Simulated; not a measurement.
# LaS2Ru3, a composed functional: a self-consistent calculation at fixed positions

Program: an electronic-structure code (development build), plane waves with its own PAW datasets. The cell is a known structure type with other elements put in, then strained and with its atoms displaced. It was generated, and needn't be a real material.

## Input

Lengths are in Å, energies in eV and positions fractional. Keys for the starting density, mixing and convergence are left out.

```yaml
crystal:
  lattice:
    - [3.165077, 5.535581, 0.017685]
    - [-3.195532, 5.553164, 0.024441]
    - [-0.003729, 0.013424, 3.506678]
  atoms:
    - { symbol: La, position: [0.007914, 0.995044, 0.977181] }
    - { symbol: S, position: [0.341841, 0.306813, 0.991679] }
    - { symbol: S, position: [0.693699, 0.655614, 0.022766] }
    - { symbol: Ru, position: [0.498841, 0.496375, 0.486061] }
    - { symbol: Ru, position: [0.491721, 0.030748, 0.53136] }
    - { symbol: Ru, position: [0.987236, 0.485844, 0.475467] }
kpoints:
  mp_grid: { grid: [2, 2, 3], shift: [0, 0, 0] }
magnetization:
  spin_polarized: false
scf:
  occupations: { method: fermi_dirac, width: 0.1391 }
hamiltonian:
  pseudopotentials: { kind: paw }
  xc:
    exchange: pbe
    correlation: pbe
    exx: { coeff: 0.357, omega: 0.127 }
basis:
  ecutwfc: 420
```

## Result

The hybrid ran on the mesh above. Its free energy and density were then corrected to a 3×3×5 mesh, by adding the change that a PBE run showed between the two meshes.

- Free energy: -25705.8780 eV per cell, -4284.3130 eV per atom (its zero depends on the PAW datasets)
- Valence electrons: 71
- k-points at the start of the run: 8
- Spin: not polarised

Electrons near each atom are the smooth valence density's integral over a sphere (radii in Å: La 1.40, S 1.32, Ru 1.40). The spheres may overlap, only waves up to 11 Å⁻¹ are summed, and the values aren't ionic charges.

| Atom | Electrons |
|---|---|
| La 1 | 8.00 |
| S 2 | 5.58 |
| S 3 | 5.48 |
| Ru 4 | 14.84 |
| Ru 5 | 15.11 |
| Ru 6 | 15.06 |

Long-wave Fourier components of the smooth valence density, as its integral over the cell times exp(-iG·r), in electrons:

| h k l | d, Å | Re | Im |
|---|---|---|---|
| 1 1 0 | 5.544 | -11.1 | -0.17 |
| 0 1 0 | 5.530 | -10.4 | -4.44 |
| 1 0 0 | 5.504 | -10.1 | 0.38 |
| 0 0 1 | 3.507 | -21.4 | -0.10 |
| 1 2 0 | 3.203 | -0.24 | 6.22 |
| 2 1 0 | 3.188 | -0.25 | -4.75 |
| 1 -1 0 | 3.180 | -0.40 | -4.25 |
| 1 1 1 | 2.974 | 8.98 | -0.68 |
| 0 1 1 | 2.969 | 11.8 | 7.65 |
| 1 0 1 | 2.960 | 11.6 | -2.09 |
| 1 0 -1 | 2.955 | 10.2 | 1.78 |
| 0 1 -1 | 2.954 | 10.5 | -2.17 |
| 1 1 -1 | 2.953 | 10.7 | 0.48 |
| 2 2 0 | 2.772 | 27.9 | 0.87 |

This state isn't known to be the ground state.
